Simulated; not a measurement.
# Ag8Te4, r2SCAN: a self-consistent calculation at fixed positions

Program: an electronic-structure code (development build), plane waves with its own PAW datasets. The cell is strained, with displaced atoms. It was generated, and needn't be a real material.

## Input

Lengths are in Å, energies in eV and positions fractional. Keys for the starting density, mixing and convergence are left out.

```yaml
crystal:
  lattice:
    - [3.081986, 0.054579, 7.47858]
    - [0.058087, 4.39444, 0.008392]
    - [-7.985343, -0.106142, -0.028038]
  atoms:
    - { symbol: Ag, position: [0.391015, 0.120596, 0.392061] }
    - { symbol: Ag, position: [0.117021, 0.737371, 0.130709] }
    - { symbol: Ag, position: [0.587445, 0.854899, 0.64538] }
    - { symbol: Ag, position: [0.868808, 0.381482, 0.829097] }
    - { symbol: Ag, position: [0.009436, 0.841981, 0.688014] }
    - { symbol: Ag, position: [0.509365, 0.339305, 0.824186] }
    - { symbol: Ag, position: [0.020106, 0.164724, 0.329629] }
    - { symbol: Ag, position: [0.466893, 0.741793, 0.164851] }
    - { symbol: Te, position: [0.221429, 0.186783, 0.936646] }
    - { symbol: Te, position: [0.233027, 0.650276, 0.51721] }
    - { symbol: Te, position: [0.733552, 0.790834, 0.00669] }
    - { symbol: Te, position: [0.73799, 0.334977, 0.458035] }
kpoints:
  mp_grid: { grid: [3, 4, 3], shift: [0.5, 0.5, 0.0] }
magnetization:
  spin_polarized: false
scf:
  occupations: { method: fermi_dirac }
  lower_state_search: "off"
hamiltonian:
  pseudopotentials: { kind: paw }
  xc: r2scan
basis:
  ecutwfc: 500
```

## Result

- Free energy: -88810.3315 eV per cell, -7400.8610 eV per atom (its zero depends on the PAW datasets)
- Energy extrapolated to zero smearing: -88810.3282 eV per cell
- Valence electrons: 216
- k-points at the start of the run: 18
- Spin: not polarised

Electrons near each atom are the smooth valence density's integral over a sphere (radii in Å: Ag 1.40, Te 1.40). The spheres may overlap, only waves up to 11 Å⁻¹ are summed, and the values aren't ionic charges.

| Atom | Electrons |
|---|---|
| Ag 1 | 18.26 |
| Ag 2 | 18.11 |
| Ag 3 | 18.28 |
| Ag 4 | 18.17 |
| Ag 5 | 18.13 |
| Ag 6 | 18.10 |
| Ag 7 | 18.04 |
| Ag 8 | 18.02 |
| Te 9 | 14.22 |
| Te 10 | 14.21 |
| Te 11 | 14.22 |
| Te 12 | 14.13 |

Long-wave Fourier components of the smooth valence density, as the integral over the cell of the density times exp(-iG·r), in electrons:

| h k l | d, Å | Re | Im |
|---|---|---|---|
| 1 0 0 | 7.468 | -1.88 | -6.48 |
| 0 0 1 | 7.371 | -2.87 | 9.67 |
| 1 0 -1 | 6.684 | 30.5 | 3.59 |
| 1 0 1 | 4.459 | -22.4 | 1.68 |
| 0 1 0 | 4.393 | 9.97 | 8.49 |
| 2 0 -1 | 4.009 | -6.13 | -5.52 |
| 1 0 -2 | 3.964 | -3.49 | -6.55 |
| 0 1 -1 | 3.813 | -17.3 | 22.1 |
| 1 1 0 | 3.793 | 5.29 | -12.9 |
| 1 -1 0 | 3.781 | -5.17 | -9.98 |
| 0 1 1 | 3.736 | -5.01 | -0.45 |
| 2 0 0 | 3.734 | 22.5 | -10.1 |
| 1 1 -1 | 3.713 | 6.55 | 2.58 |
| 0 0 2 | 3.685 | -3.92 | 8.91 |

This state isn't known to be the ground state.
